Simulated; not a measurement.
# N4Yb2H2, r2SCAN: a self-consistent calculation at fixed positions

Program: an electronic-structure code (development build), plane waves with its own PAW datasets. The cell is a known structure type with other elements put in, at an estimated volume. It was generated, and needn't be a real material.

## Input

Lengths are in Å, energies in eV and positions fractional. Keys for the starting density, mixing and convergence are left out.

```yaml
crystal:
  lattice:
    - [5.959791, 0.0, 0.0]
    - [0.0, 3.634762, 0.0]
    - [-1.432888, 0.0, 4.091676]
  atoms:
    - { symbol: "N", position: [0.571, 0.75, 0.755] }
    - { symbol: "N", position: [0.429, 0.25, 0.245] }
    - { symbol: Yb, position: [0.1918, 0.75, 0.331] }
    - { symbol: Yb, position: [0.8082, 0.25, 0.669] }
    - { symbol: "N", position: [0.058, 0.75, 0.771] }
    - { symbol: "N", position: [0.942, 0.25, 0.229] }
    - { symbol: H, position: [0.582, 0.75, 0.988] }
    - { symbol: H, position: [0.418, 0.25, 0.012] }
kpoints:
  mp_grid: { grid: [3, 5, 5], shift: [0.5, 0.5, 0.5] }
magnetization:
  spin_polarized: false
scf:
  occupations: { method: fermi_dirac, width: 0.011 }
  lower_state_search: standard
hamiltonian:
  pseudopotentials: { kind: paw }
  xc: r2scan
basis:
  ecutwfc: 500
```

## Result

- Free energy: -29183.1969 eV per cell, -3647.8996 eV per atom (its zero depends on the PAW datasets)
- Energy extrapolated to zero smearing: -29183.1952 eV per cell
- Valence electrons: 70
- k-points at the start of the run: 24
- Spin: not polarised

Electrons near each atom are the smooth valence density's integral over a sphere (radii in Å: N 1.02, Yb 1.40, H 0.66). The spheres may overlap, only waves up to 11 Å⁻¹ are summed, and the values aren't ionic charges.

| Atom | Electrons |
|---|---|
| N 1 | 4.94 |
| N 2 | 4.94 |
| Yb 3 | 22.21 |
| Yb 4 | 22.21 |
| N 5 | 4.68 |
| N 6 | 4.68 |
| H 7 | 1.02 |
| H 8 | 1.02 |

Long-wave Fourier components of the smooth valence density, as its integral over the cell times exp(-iG·r), in electrons:

| h k l | d, Å | Re | Im |
|---|---|---|---|
| 1 0 0 | 5.625 | 13.8 | 0.00 |
| 0 0 1 | 4.092 | -15.8 | 0.00 |
| 1 0 -1 | 3.996 | 24.5 | 0.00 |
| 1 1 0 | 3.053 | 29.8 | 0.00 |
| 1 -1 0 | 3.053 | -29.8 | 0.00 |
| 1 0 1 | 2.886 | -32.5 | 0.00 |
| 2 0 0 | 2.812 | -13.8 | 0.00 |
| 2 0 -1 | 2.787 | 21.4 | 0.00 |
| 0 1 1 | 2.717 | 14.2 | 0.00 |
| 0 1 -1 | 2.717 | -14.2 | 0.00 |
| 1 1 -1 | 2.689 | -23.7 | 0.00 |
| 1 -1 -1 | 2.689 | 23.7 | 0.00 |
| 1 1 1 | 2.260 | -4.06 | 0.00 |
| 1 -1 1 | 2.260 | 4.06 | 0.00 |

This state isn't known to be the ground state.
